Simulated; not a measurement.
# NaBa2ReO6, PBE: a self-consistent calculation at fixed positions

Program: an electronic-structure code (development build), plane waves with its own PAW datasets. The cell matches entry 1530581 of the Crystallography Open Database, at 0.993 times its volume per atom.

## Input

Lengths are in Å, energies in eV and positions fractional. Keys for the starting density, mixing and convergence are left out.

```yaml
crystal:
  lattice:
    - [0.0, 4.128641, 4.128641]
    - [4.128641, 0.0, 4.128641]
    - [4.128641, 4.128641, 0.0]
  atoms:
    - { symbol: Na, position: [0.5, 0.5, 0.5] }
    - { symbol: Ba, position: [0.25, 0.25, 0.25] }
    - { symbol: Ba, position: [0.75, 0.75, 0.75] }
    - { symbol: Re, position: [0.0, 0.0, 0.0] }
    - { symbol: O, position: [0.776, 0.224, 0.224] }
    - { symbol: O, position: [0.224, 0.776, 0.224] }
    - { symbol: O, position: [0.224, 0.776, 0.776] }
    - { symbol: O, position: [0.776, 0.224, 0.776] }
    - { symbol: O, position: [0.224, 0.224, 0.776] }
    - { symbol: O, position: [0.776, 0.776, 0.224] }
kpoints:
  mp_grid: { grid: [4, 4, 4], shift: [0.0, 0.0, 0.0] }
magnetization:
  spin_polarized: false
scf:
  occupations: { method: fermi_dirac }
  lower_state_search: "off"
hamiltonian:
  pseudopotentials: { kind: paw }
  xc: pbe
basis:
  ecutwfc: 420
```

## Result

- Free energy: -27666.3583 eV per cell, -2766.6358 eV per atom (its zero depends on the PAW datasets)
- Energy extrapolated to zero smearing: -27666.3583 eV per cell
- Valence electrons: 80
- k-points at the start of the run: 8
- Spin: not polarised

Electrons near each atom are the smooth valence density's integral over a sphere (radii in Å: Na 1.40, Ba 1.40, Re 1.40, O 0.95). The spheres may overlap, only waves up to 11 Å⁻¹ are summed, and the values aren't ionic charges.

| Atom | Electrons |
|---|---|
| Na 1 | 8.64 |
| Ba 2 | 7.36 |
| Ba 3 | 7.36 |
| Re 4 | 15.45 |
| O 5 | 5.76 |
| O 6 | 5.76 |
| O 7 | 5.76 |
| O 8 | 5.76 |
| O 9 | 5.76 |
| O 10 | 5.76 |

Long-wave Fourier components of the smooth valence density, as its integral over the cell times exp(-iG·r), in electrons:

| h k l | d, Å | Re | Im |
|---|---|---|---|
| 0 0 1 | 4.767 | 8.73 | 0.00 |
| 0 1 0 | 4.767 | 8.73 | 0.00 |
| 1 0 0 | 4.767 | 8.73 | 0.00 |
| 1 1 1 | 4.767 | 8.73 | 0.00 |
| 0 1 1 | 4.129 | 18.1 | 0.00 |
| 1 0 1 | 4.129 | 18.1 | 0.00 |
| 1 1 0 | 4.129 | 18.1 | 0.00 |
| 0 1 -1 | 2.919 | 12.9 | 0.00 |
| 1 0 -1 | 2.919 | 12.9 | 0.00 |
| 1 1 2 | 2.919 | 12.9 | 0.00 |
| 1 2 1 | 2.919 | 12.9 | 0.00 |
| 1 -1 0 | 2.919 | 12.9 | 0.00 |
| 2 1 1 | 2.919 | 12.9 | 0.00 |
| 0 1 2 | 2.490 | -0.91 | 0.00 |

This state isn't known to be the ground state.
